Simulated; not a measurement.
# V2Te4K2, r2SCAN: a self-consistent calculation at fixed positions

Program: an electronic-structure code (development build), plane waves with its own PAW datasets. The cell is a known structure type with other elements put in, at an estimated volume. It was generated, and needn't be a real material.

## Input

Lengths are in Å, energies in eV and positions fractional. Keys for the starting density, mixing and convergence are left out.

```yaml
crystal:
  lattice:
    - [-4.087959, 4.087959, 3.545776]
    - [4.087959, -4.087959, 3.545776]
    - [4.087959, 4.087959, -3.545776]
  atoms:
    - { symbol: V, position: [0.75, 0.25, 0.5] }
    - { symbol: V, position: [0.25, 0.75, 0.5] }
    - { symbol: Te, position: [0.677, 0.177, 0.854] }
    - { symbol: Te, position: [0.177, 0.323, 0.5] }
    - { symbol: Te, position: [0.323, 0.823, 0.146] }
    - { symbol: Te, position: [0.823, 0.677, 0.5] }
    - { symbol: K, position: [0.25, 0.25, 0.0] }
    - { symbol: K, position: [0.75, 0.75, 0.0] }
kpoints:
  mp_grid: { grid: [4, 4, 3], shift: [0.5, 0.5, 0.5] }
magnetization:
  spin_polarized: false
scf:
  occupations: { method: methfessel_paxton, width: 0.0147 }
  lower_state_search: "off"
hamiltonian:
  pseudopotentials: { kind: paw }
  xc: r2scan
basis:
  ecutwfc: 500
```

## Result

- Free energy: -36902.4138 eV per cell, -4612.8017 eV per atom (its zero depends on the PAW datasets)
- Energy extrapolated to zero smearing: -36902.4138 eV per cell
- Valence electrons: 108
- k-points at the start of the run: 16
- Spin: not polarised

Electrons near each atom are the smooth valence density's integral over a sphere (radii in Å: V 1.40, Te 1.40, K 1.40). The spheres may overlap, only waves up to 11 Å⁻¹ are summed, and the values aren't ionic charges.

| Atom | Electrons |
|---|---|
| V 1 | 11.85 |
| V 2 | 11.85 |
| Te 3 | 14.20 |
| Te 4 | 14.20 |
| Te 5 | 14.20 |
| Te 6 | 14.20 |
| K 7 | 7.86 |
| K 8 | 7.86 |

Long-wave Fourier components of the smooth valence density, as its integral over the cell times exp(-iG·r), in electrons:

| h k l | d, Å | Re | Im |
|---|---|---|---|
| 0 0 1 | 5.781 | -18.5 | 0.00 |
| 1 -1 0 | 5.781 | -18.5 | 0.00 |
| 1 -1 1 | 4.088 | 3.77 | 0.00 |
| 1 -1 -1 | 4.088 | 3.77 | 0.00 |
| 1 1 -1 | 3.546 | 13.2 | 0.00 |
| 0 1 1 | 3.250 | 28.7 | 0.00 |
| 0 1 -2 | 3.250 | -28.7 | 0.00 |
| 1 0 1 | 3.250 | -28.7 | 0.00 |
| 1 0 -2 | 3.250 | 28.7 | 0.00 |
| 1 -2 0 | 3.250 | -28.7 | 0.00 |
| 1 -2 1 | 3.250 | 28.7 | 0.00 |
| 2 -1 0 | 3.250 | 28.7 | 0.00 |
| 2 -1 -1 | 3.250 | -28.7 | 0.00 |
| 0 2 -1 | 3.023 | -1.02 | 0.00 |

This state isn't known to be the ground state.
